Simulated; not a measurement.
# Zn6Si2Ti6B, r2SCAN: a self-consistent calculation at fixed positions

Program: an electronic-structure code (development build), plane waves with its own PAW datasets. The cell is a stack of two films. It was generated, and needn't be a real material.

## Input

Lengths are in Å, energies in eV and positions fractional. Keys for the starting density, mixing and convergence are left out.

```yaml
crystal:
  lattice:
    - [3.064051, -0.039109, 0.00497]
    - [-0.076544, 5.923844, 0.00466]
    - [0.022606, 0.01083, 13.649411]
  atoms:
    - { symbol: Zn, position: [0.748937, 0.597417, 0.108431] }
    - { symbol: Zn, position: [0.318135, 0.565633, 0.219132] }
    - { symbol: Zn, position: [0.793729, 0.558095, 0.347529] }
    - { symbol: Zn, position: [0.790678, 0.11298, 0.021558] }
    - { symbol: Zn, position: [0.226949, 0.116681, 0.148597] }
    - { symbol: Zn, position: [0.778465, 0.104154, 0.26105] }
    - { symbol: Si, position: [0.238075, 0.255022, 0.659737] }
    - { symbol: Si, position: [0.3049, 0.805176, 0.844915] }
    - { symbol: Ti, position: [0.805399, 0.582173, 0.692995] }
    - { symbol: Ti, position: [0.70675, 0.15473, 0.465871] }
    - { symbol: Ti, position: [0.80326, 0.094965, 0.815284] }
    - { symbol: Ti, position: [0.281548, 0.392443, 0.891243] }
    - { symbol: Ti, position: [0.334074, 0.528867, 0.484871] }
    - { symbol: Ti, position: [0.255838, 0.89567, 0.59303] }
    - { symbol: B, position: [0.83094, 0.799092, 0.47956] }
kpoints:
  mp_grid: { grid: [6, 3, 2], shift: [0.0, 0.0, 0.0] }
magnetization:
  spin_polarized: false
scf:
  occupations: { method: fermi_dirac }
  lower_state_search: "off"
hamiltonian:
  pseudopotentials: { kind: paw }
  xc: r2scan
basis:
  ecutwfc: 500
```

## Result

- Free energy: -36408.4145 eV per cell, -2427.2276 eV per atom (its zero depends on the PAW datasets)
- Energy extrapolated to zero smearing: -36408.1994 eV per cell
- Valence electrons: 155
- k-points at the start of the run: 20
- Spin: not polarised

Electrons near each atom are the smooth valence density's integral over a sphere (radii in Å: Zn 1.40, Si 1.40, Ti 1.40, B 1.15). The spheres may overlap, only waves up to 11 Å⁻¹ are summed, and the values aren't ionic charges.

| Atom | Electrons |
|---|---|
| Zn 1 | 11.48 |
| Zn 2 | 11.83 |
| Zn 3 | 11.71 |
| Zn 4 | 11.40 |
| Zn 5 | 11.83 |
| Zn 6 | 11.52 |
| Si 7 | 3.57 |
| Si 8 | 3.51 |
| Ti 9 | 10.91 |
| Ti 10 | 10.96 |
| Ti 11 | 11.27 |
| Ti 12 | 10.86 |
| Ti 13 | 11.30 |
| Ti 14 | 11.34 |
| B 15 | 2.99 |

Long-wave Fourier components of the smooth valence density, as its integral over the cell times exp(-iG·r), in electrons:

| h k l | d, Å | Re | Im |
|---|---|---|---|
| 0 0 1 | 13.649 | -3.47 | -13.5 |
| 0 0 2 | 6.825 | -3.98 | -7.92 |
| 0 1 0 | 5.922 | -6.99 | -11.8 |
| 0 1 1 | 5.436 | 5.08 | -7.78 |
| 0 1 -1 | 5.430 | 8.96 | -20.9 |
| 0 0 3 | 4.550 | -20.6 | 0.98 |
| 0 1 2 | 4.477 | 18.3 | -10.9 |
| 0 1 -2 | 4.469 | -6.89 | 2.97 |
| 0 1 3 | 3.611 | -4.04 | 13.9 |
| 0 1 -3 | 3.605 | -4.87 | 2.96 |
| 0 0 4 | 3.412 | -0.13 | 1.97 |
| 1 0 0 | 3.063 | 1.60 | 16.0 |
| 1 0 1 | 2.991 | 10.2 | 4.86 |
| 1 0 -1 | 2.987 | -1.29 | -0.65 |

This state isn't known to be the ground state.
